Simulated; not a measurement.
# C6Al4Zr2, a composed functional: a self-consistent calculation at fixed positions

Program: an electronic-structure code (development build), plane waves with its own PAW datasets. The cell is a crystal's, with a point defect. It was generated, and needn't be a real material.

## Input

Lengths are in Å, energies in eV and positions fractional. Keys for the starting density, mixing and convergence are left out.

```yaml
crystal:
  lattice:
    - [1.593826, 2.868392, -0.055882]
    - [-1.615051, 2.880646, -0.02923]
    - [-0.124062, -2.158127, 16.388048]
  atoms:
    - { symbol: C, position: [0.989363, 0.996172, 0.996808] }
    - { symbol: Al, position: [0.581526, 0.53054, 0.607183] }
    - { symbol: C, position: [0.385781, 0.387334, 0.157654] }
    - { symbol: C, position: [0.221082, 0.219634, 0.659197] }
    - { symbol: Al, position: [0.462864, 0.431428, 0.34506] }
    - { symbol: C, position: [0.600922, 0.592881, 0.82103] }
    - { symbol: C, position: [0.49474, 0.491776, 0.498189] }
    - { symbol: Al, position: [0.074632, 0.05276, 0.22626] }
    - { symbol: C, position: [0.110862, 0.115245, 0.33741] }
    - { symbol: Al, position: [0.17017, 0.146222, 0.462219] }
    - { symbol: Zr, position: [0.314285, 0.282983, 0.916971] }
    - { symbol: Zr, position: [0.696484, 0.694629, 0.082205] }
kpoints:
  mp_grid: { grid: [6, 6, 2], shift: [0.0, 0.5, 0.5] }
magnetization:
  spin_polarized: false
scf:
  occupations: { method: fermi_dirac }
  lower_state_search: "off"
hamiltonian:
  pseudopotentials: { kind: paw }
  xc: { exchange: { rpbe: 0.62, b88: 0.38 }, correlation: pbe }
basis:
  ecutwfc: 420
```

## Result

- Free energy: -12054.4046 eV per cell, -1004.5337 eV per atom (its zero depends on the PAW datasets)
- Energy extrapolated to zero smearing: -12054.3127 eV per cell
- Valence electrons: 60
- k-points at the start of the run: 36
- Spin: not polarised

Electrons near each atom are the smooth valence density's integral over a sphere (radii in Å: C 1.06, Al 1.40, Zr 1.40). The spheres may overlap, only waves up to 11 Å⁻¹ are summed, and the values aren't ionic charges.

| Atom | Electrons |
|---|---|
| C 1 | 3.89 |
| Al 2 | 3.05 |
| C 3 | 3.94 |
| C 4 | 3.48 |
| Al 5 | 3.32 |
| C 6 | 3.22 |
| C 7 | 4.11 |
| Al 8 | 2.92 |
| C 9 | 4.35 |
| Al 10 | 3.11 |
| Zr 11 | 10.27 |
| Zr 12 | 10.44 |

Long-wave Fourier components of the smooth valence density, as its integral over the cell times exp(-iG·r), in electrons:

| h k l | d, Å | Re | Im |
|---|---|---|---|
| 0 0 1 | 16.353 | 13.7 | -3.72 |
| 0 0 2 | 8.176 | 10.8 | -0.05 |
| 0 0 3 | 5.451 | 0.77 | 0.50 |
| 0 0 4 | 4.088 | -8.15 | -0.27 |
| 0 0 5 | 3.271 | -9.79 | 0.61 |
| 1 1 -1 | 2.874 | -5.66 | 4.36 |
| 1 1 0 | 2.844 | -3.95 | -3.44 |
| 1 1 -2 | 2.816 | 0.84 | -0.47 |
| 0 1 0 | 2.806 | -4.43 | -4.77 |
| 0 1 -1 | 2.793 | -3.40 | 3.09 |
| 1 0 -1 | 2.783 | -3.93 | 3.79 |
| 1 0 0 | 2.783 | -5.24 | -3.95 |
| 0 1 1 | 2.740 | 2.30 | 0.79 |
| 1 1 1 | 2.736 | -7.32 | 0.12 |

This state isn't known to be the ground state.
